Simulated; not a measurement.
# LaSe, a composed functional: a self-consistent calculation at fixed positions

Program: an electronic-structure code (development build), plane waves with its own PAW datasets. The cell is a known structure type with other elements put in, at an estimated volume. It was generated, and needn't be a real material.

## Input

Lengths are in Å, energies in eV and positions fractional. Keys for the starting density, mixing and convergence are left out.

```yaml
crystal:
  lattice:
    - [0.0, 3.063751, 3.063751]
    - [3.063751, 0.0, 3.063751]
    - [3.063751, 3.063751, 0.0]
  atoms:
    - { symbol: La, position: [0.0, 0.0, 0.0] }
    - { symbol: Se, position: [0.5, 0.5, 0.5] }
kpoints:
  mp_grid: { grid: [3, 3, 3], shift: [0, 0, 0] }
magnetization:
  spin_polarized: false
scf:
  occupations: { method: fermi_dirac, width: 0.0426 }
hamiltonian:
  pseudopotentials: { kind: paw }
  xc: { exchange: pbe, correlation: pbe, exx: { coeff: 0.224 } }
basis:
  ecutwfc: 420
```

## Result

The hybrid ran on the mesh above. Its free energy and density were then corrected to a 5×5×5 mesh, by adding the change that a PBE run showed between the two meshes.

- Free energy: -11727.6002 eV per cell, -5863.8001 eV per atom (its zero depends on the PAW datasets)
- Valence electrons: 27
- k-points at the start of the run: 4
- Spin: not polarised

Electrons near each atom are the smooth valence density's integral over a sphere (radii in Å: La 1.40, Se 1.40). The spheres may overlap, only waves up to 11 Å⁻¹ are summed, and the values aren't ionic charges.

| Atom | Electrons |
|---|---|
| La 1 | 8.11 |
| Se 2 | 15.16 |

Long-wave Fourier components of the smooth valence density, as its integral over the cell times exp(-iG·r), in electrons:

| h k l | d, Å | Re | Im |
|---|---|---|---|
| 0 0 1 | 3.538 | -6.96 | 0.00 |
| 0 1 0 | 3.538 | -6.96 | 0.00 |
| 1 0 0 | 3.538 | -6.96 | 0.00 |
| 1 1 1 | 3.538 | -6.96 | 0.00 |
| 0 1 1 | 3.064 | 15.1 | 0.00 |
| 1 0 1 | 3.064 | 15.1 | 0.00 |
| 1 1 0 | 3.064 | 15.1 | 0.00 |
| 1 2 1 | 2.166 | 10.3 | 0.00 |
| 2 1 1 | 2.166 | 10.3 | 0.00 |
| 0 1 -1 | 2.166 | 10.3 | 0.00 |
| 1 0 -1 | 2.166 | 10.3 | 0.00 |
| 1 1 2 | 2.166 | 10.3 | 0.00 |
| 1 -1 0 | 2.166 | 10.3 | 0.00 |
| 0 1 2 | 1.847 | -6.10 | 0.00 |

A later search on this cell and these settings reached a state 21 meV per atom lower, so the state above isn't the ground state.
